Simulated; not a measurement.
# GaHGeCa, a composed functional: a self-consistent calculation at fixed positions

Program: an electronic-structure code (development build), plane waves with its own PAW datasets. The cell is strained, with displaced atoms. It was generated, and needn't be a real material.

## Input

Lengths are in Å, energies in eV and positions fractional. Keys for the starting density, mixing and convergence are left out.

```yaml
crystal:
  lattice:
    - [2.103252, 3.629821, -0.025679]
    - [-2.086144, 3.619944, -0.030868]
    - [0.005999, -0.037749, 4.917432]
  atoms:
    - { symbol: Ga, position: [0.690141, 0.671897, 0.56027] }
    - { symbol: H, position: [0.68008, 0.681082, 0.928039] }
    - { symbol: Ge, position: [0.328523, 0.34306, 0.399587] }
    - { symbol: Ca, position: [0.019253, 0.992734, 0.998769] }
kpoints:
  mp_grid: { grid: [5, 5, 4], shift: [0.0, 0.5, 0.5] }
magnetization:
  spin_polarized: false
scf:
  occupations: { method: gaussian, width: 0.025 }
  lower_state_search: "off"
hamiltonian:
  pseudopotentials: { kind: paw }
  xc: { exchange: { slater: 0.63, rpbe: 0.37 }, correlation: lda }
basis:
  ecutwfc: 420
```

## Result

- Free energy: -9826.4081 eV per cell, -2456.6020 eV per atom (its zero depends on the PAW datasets)
- Energy extrapolated to zero smearing: -9826.4081 eV per cell
- Valence electrons: 38
- k-points at the start of the run: 50
- Spin: not polarised

Electrons near each atom are the smooth valence density's integral over a sphere (radii in Å: Ga 1.40, H 0.66, Ge 1.40, Ca 1.40). The spheres may overlap, only waves up to 11 Å⁻¹ are summed, and the values aren't ionic charges.

| Atom | Electrons |
|---|---|
| Ga 1 | 12.20 |
| H 2 | 0.66 |
| Ge 3 | 13.07 |
| Ca 4 | 8.42 |

Long-wave Fourier components of the smooth valence density, as its integral over the cell times exp(-iG·r), in electrons:

| h k l | d, Å | Re | Im |
|---|---|---|---|
| 0 0 1 | 4.917 | -11.6 | -2.56 |
| 1 0 0 | 3.635 | -2.77 | -0.27 |
| 1 1 0 | 3.624 | -5.69 | 0.79 |
| 0 1 0 | 3.620 | -4.59 | 0.85 |
| 1 1 -1 | 2.939 | 6.36 | -1.72 |
| 1 0 -1 | 2.931 | 20.2 | -2.43 |
| 0 1 -1 | 2.929 | 21.3 | -1.57 |
| 1 0 1 | 2.915 | 3.51 | 0.32 |
| 0 1 1 | 2.901 | 5.41 | 1.37 |
| 1 1 1 | 2.896 | 21.7 | -0.94 |
| 0 0 2 | 2.458 | 13.5 | 3.08 |
| 2 1 0 | 2.097 | 18.5 | -3.19 |
| 1 -1 0 | 2.095 | 18.9 | -0.76 |
| 1 2 0 | 2.089 | 18.8 | -2.45 |

This state isn't known to be the ground state.
